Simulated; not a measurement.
# FeO2Pt, a composed functional: a self-consistent calculation at fixed positions

Program: an electronic-structure code (development build), plane waves with its own PAW datasets. The cell is a known structure type with other elements put in, at an estimated volume. It was generated, and needn't be a real material.

## Input

Lengths are in Å, energies in eV and positions fractional. Keys for the starting density, mixing and convergence are left out.

```yaml
crystal:
  lattice:
    - [1.572051, 2.722868, 0.0]
    - [-1.572051, 2.722868, 0.0]
    - [-1.572051, 0.907619, 5.928671]
  atoms:
    - { symbol: Fe, position: [0.5, 0.0, 0.5], spin: 4.0 }
    - { symbol: O, position: [0.104, 0.792, 0.312] }
    - { symbol: O, position: [0.896, 0.208, 0.688] }
    - { symbol: Pt, position: [0.0, 0.0, 0.0] }
kpoints:
  mp_grid: { grid: [4, 4, 2], shift: [0, 0, 0] }
magnetization:
  spin_polarized: true
scf:
  occupations: { method: fermi_dirac }
hamiltonian:
  pseudopotentials: { kind: paw }
  xc: { exchange: pbe, correlation: pbe, exx: { coeff: 0.1 } }
basis:
  ecutwfc: 420
```

## Result

The hybrid ran on the mesh above. Its free energy and density were then corrected to a 7×7×3 mesh, by adding the change that a PBE run showed between the two meshes.

- Free energy: -18135.1505 eV per cell, -4533.7876 eV per atom (its zero depends on the PAW datasets)
- Valence electrons: 46
- k-points at the start of the run: 14
- Spin: collinear
- Total spin moment of the cell: about 4.6 μB

Electrons near each atom are the smooth valence density's integral over a sphere (radii in Å: Fe 1.40, O 0.95, Pt 1.40). The spheres may overlap, only waves up to 11 Å⁻¹ are summed, and the values aren't ionic charges. The spin moments are the program's own, from other spheres that don't overlap.

| Atom | Electrons | Spin moment, μB |
|---|---|---|
| Fe 1 | 15.28 | 3.79 |
| O 2 | 5.79 | 0.24 |
| O 3 | 5.79 | 0.24 |
| Pt 4 | 17.36 | 0.04 |

Long-wave Fourier components of the smooth valence density, as its integral over the cell times exp(-iG·r), in electrons:

| h k l | d, Å | Re | Im |
|---|---|---|---|
| 0 0 1 | 5.929 | -2.90 | 0.00 |
| 0 0 2 | 2.964 | 15.7 | 0.00 |
| 0 1 1 | 2.692 | 5.62 | 0.00 |
| 1 0 0 | 2.692 | 5.62 | 0.00 |
| 1 1 0 | 2.692 | 5.62 | 0.00 |
| 0 1 0 | 2.604 | 21.6 | 0.00 |
| 1 0 -1 | 2.604 | 21.6 | 0.00 |
| 1 1 1 | 2.604 | 21.6 | 0.00 |
| 0 1 2 | 2.322 | 11.3 | 0.00 |
| 1 0 1 | 2.322 | 11.3 | 0.00 |
| 1 1 -1 | 2.322 | 11.3 | 0.00 |
| 0 1 -1 | 2.162 | -8.31 | 0.00 |
| 1 0 -2 | 2.162 | -8.33 | 0.00 |
| 1 1 2 | 2.162 | -8.33 | 0.00 |

This state isn't known to be the ground state.
